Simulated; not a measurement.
# LaSi2Co2, PBE: a self-consistent calculation at fixed positions

Program: an electronic-structure code (development build), plane waves with its own PAW datasets. The cell is strained, with displaced atoms. It was generated, and needn't be a real material.

## Input

Lengths are in Å, energies in eV and positions fractional. Keys for the starting density, mixing and convergence are left out.

```yaml
crystal:
  lattice:
    - [-0.011487, 3.947037, 0.034576]
    - [4.091248, -0.011487, -0.004065]
    - [2.04498, 1.924405, -5.045897]
  atoms:
    - { symbol: La, position: [0.962233, 0.978873, 0.004357] }
    - { symbol: Si, position: [0.374587, 0.388931, 0.240135] }
    - { symbol: Si, position: [0.622588, 0.644553, 0.728568] }
    - { symbol: Co, position: [0.726999, 0.260381, 0.506227] }
    - { symbol: Co, position: [0.267173, 0.792297, 0.467626] }
kpoints:
  mp_grid: { grid: [5, 5, 4], shift: [0.5, 0.0, 0.5] }
magnetization:
  spin_polarized: false
scf:
  occupations: { method: fermi_dirac }
  lower_state_search: "off"
hamiltonian:
  pseudopotentials: { kind: paw }
  xc: pbe
basis:
  ecutwfc: 420
```

## Result

- Free energy: -17777.3278 eV per cell, -3555.4656 eV per atom (its zero depends on the PAW datasets)
- Energy extrapolated to zero smearing: -17777.2667 eV per cell
- Valence electrons: 53
- k-points at the start of the run: 50
- Spin: not polarised

Electrons near each atom are the smooth valence density's integral over a sphere (radii in Å: La 1.40, Si 1.40, Co 1.39). The spheres may overlap, only waves up to 11 Å⁻¹ are summed, and the values aren't ionic charges.

| Atom | Electrons |
|---|---|
| La 1 | 8.33 |
| Si 2 | 3.69 |
| Si 3 | 3.66 |
| Co 4 | 16.86 |
| Co 5 | 16.88 |

Long-wave Fourier components of the smooth valence density, as its integral over the cell times exp(-iG·r), in electrons:

| h k l | d, Å | Re | Im |
|---|---|---|---|
| 0 0 1 | 5.061 | -22.8 | -2.70 |
| 0 1 1 | 3.796 | 3.70 | 0.58 |
| 0 1 0 | 3.791 | 5.88 | 0.57 |
| 1 0 0 | 3.699 | -0.68 | 1.22 |
| 1 0 1 | 3.655 | 3.13 | 0.92 |
| 1 -1 0 | 2.849 | -18.7 | -3.91 |
| 1 1 1 | 2.832 | -19.1 | 2.79 |
| 0 1 2 | 2.605 | 0.71 | 0.35 |
| 0 1 -1 | 2.600 | -1.02 | 1.55 |
| 1 0 -1 | 2.587 | 9.49 | 0.33 |
| 1 0 2 | 2.543 | 6.31 | 1.20 |
| 0 0 2 | 2.530 | 23.4 | 3.21 |
| 1 -1 -1 | 2.497 | 25.0 | 2.64 |
| 1 1 0 | 2.483 | 24.2 | -2.28 |

This state isn't known to be the ground state.
